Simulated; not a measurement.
# SnSiO6, r2SCAN: a self-consistent calculation at fixed positions

Program: an electronic-structure code (development build), plane waves with its own PAW datasets. The cell is a crystal's, with a point defect. It was generated, and needn't be a real material.

## Input

Lengths are in Å, energies in eV and positions fractional. Keys for the starting density, mixing and convergence are left out.

```yaml
crystal:
  lattice:
    - [4.818138, 0.000164, 0.000366]
    - [-2.408927, 4.169174, 0.000457]
    - [-2.408706, 1.390308, 4.157699]
  atoms:
    - { symbol: Sn, position: [0.006267, 0.007099, 0.983432] }
    - { symbol: Si, position: [0.482001, 0.498053, 0.521461] }
    - { symbol: O, position: [0.120811, 0.624652, 0.227067] }
    - { symbol: O, position: [0.341839, 0.242993, 0.237502] }
    - { symbol: O, position: [0.775944, 0.83587, 0.299162] }
    - { symbol: O, position: [0.848282, 0.350931, 0.775146] }
    - { symbol: O, position: [0.643908, 0.779747, 0.748164] }
    - { symbol: O, position: [0.218512, 0.098554, 0.744275] }
kpoints:
  mp_grid: { grid: [5, 5, 4], shift: [0.0, 0.5, 0.5] }
magnetization:
  spin_polarized: false
scf:
  occupations: { method: fermi_dirac, width: 0.0171 }
  lower_state_search: "off"
hamiltonian:
  pseudopotentials: { kind: paw }
  xc: r2scan
basis:
  ecutwfc: 500
```

## Result

- Free energy: -10074.2265 eV per cell, -1259.2783 eV per atom (its zero depends on the PAW datasets)
- Energy extrapolated to zero smearing: -10074.2200 eV per cell
- Valence electrons: 54
- k-points at the start of the run: 50
- Spin: not polarised

Electrons near each atom are the smooth valence density's integral over a sphere (radii in Å: Sn 1.40, Si 1.40, O 0.95). The spheres may overlap, only waves up to 11 Å⁻¹ are summed, and the values aren't ionic charges.

| Atom | Electrons |
|---|---|
| Sn 1 | 15.34 |
| Si 2 | 5.16 |
| O 3 | 5.72 |
| O 4 | 5.71 |
| O 5 | 5.58 |
| O 6 | 5.73 |
| O 7 | 5.84 |
| O 8 | 5.86 |

Long-wave Fourier components of the smooth valence density, as its integral over the cell times exp(-iG·r), in electrons:

| h k l | d, Å | Re | Im |
|---|---|---|---|
| 0 0 1 | 4.158 | 8.38 | 1.60 |
| 1 0 0 | 3.957 | 10.6 | -0.19 |
| 1 -1 -1 | 3.956 | 6.89 | -0.58 |
| 0 1 0 | 3.954 | 9.43 | 0.35 |
| 1 -1 0 | 3.467 | 15.5 | -0.74 |
| 1 0 -1 | 3.467 | 16.2 | -1.60 |
| 0 1 1 | 3.466 | 12.6 | 1.55 |
| 1 0 1 | 2.498 | 3.07 | -1.47 |
| 1 -1 -2 | 2.498 | 4.44 | -1.46 |
| 0 1 -1 | 2.497 | 2.28 | -4.65 |
| 2 -1 -1 | 2.409 | -4.33 | -1.10 |
| 1 1 0 | 2.408 | -2.88 | -1.29 |
| 1 -2 -1 | 2.408 | -1.95 | -0.96 |
| 1 -1 1 | 2.141 | 2.86 | -0.81 |

This state isn't known to be the ground state.
